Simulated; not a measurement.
# CH4, PBE: a self-consistent calculation at fixed positions

Program: an electronic-structure code (development build), plane waves with its own PAW datasets. The system is an isolated atom, molecule or cluster in a periodic box.

## Input

Lengths are in Å, energies in eV and positions fractional. Keys for the starting density, mixing and convergence are left out.

```yaml
crystal:
  lattice:
    - [10.883182, 0.0, 0.0]
    - [0.0, 10.946705, 0.0]
    - [0.0, 0.0, 11.056733]
  atoms:
    - { symbol: C, position: [0.470136327, 0.523220711, 0.505018321] }
    - { symbol: H, position: [0.43499445, 0.571576283, 0.575839621] }
    - { symbol: H, position: [0.569075664, 0.532135492, 0.499280656] }
    - { symbol: H, position: [0.430924336, 0.558849648, 0.424160379] }
    - { symbol: H, position: [0.442832121, 0.428423717, 0.5109374] }
kpoints:
  mp_grid: { grid: [1, 1, 1], shift: [0.0, 0.0, 0.0] }
magnetization:
  spin_polarized: false
scf:
  occupations: { method: fermi_dirac }
  lower_state_search: "off"
hamiltonian:
  pseudopotentials: { kind: paw }
  xc: pbe
basis:
  ecutwfc: 420
```

## Result

- Free energy: -315.5692 eV per cell, -63.1138 eV per atom (its zero depends on the PAW datasets)
- Energy extrapolated to zero smearing: -315.5692 eV per cell
- Valence electrons: 8
- k-points at the start of the run: 1
- Spin: not polarised

Electrons near each atom are the smooth valence density's integral over a sphere (radii in Å: C 1.06, H 0.66). The spheres may overlap, only waves up to 11 Å⁻¹ are summed, and the values aren't ionic charges.

| Atom | Electrons |
|---|---|
| C 1 | 4.73 |
| H 2 | 0.96 |
| H 3 | 0.88 |
| H 4 | 0.91 |
| H 5 | 0.88 |

Long-wave Fourier components of the smooth valence density, as its integral over the cell times exp(-iG·r), in electrons:

| h k l | d, Å | Re | Im |
|---|---|---|---|
| 0 0 1 | 11.057 | -7.51 | 0.18 |
| 0 1 0 | 10.947 | -7.40 | 1.10 |
| 1 0 0 | 10.883 | -7.33 | -1.43 |
| 0 1 1 | 7.779 | 6.94 | -1.14 |
| 0 1 -1 | 7.779 | 6.97 | -0.83 |
| 1 0 1 | 7.756 | 6.92 | 1.13 |
| 1 0 -1 | 7.756 | 6.86 | 1.48 |
| 1 1 0 | 7.718 | 6.98 | 0.30 |
| 1 -1 0 | 7.718 | 6.61 | 2.29 |
| 1 1 1 | 6.329 | -6.55 | -0.13 |
| 1 1 -1 | 6.329 | -6.53 | -0.44 |
| 1 -1 1 | 6.329 | -6.29 | -1.93 |
| 1 -1 -1 | 6.329 | -6.20 | -2.23 |
| 0 0 2 | 5.528 | 6.21 | -0.33 |

This state isn't known to be the ground state.
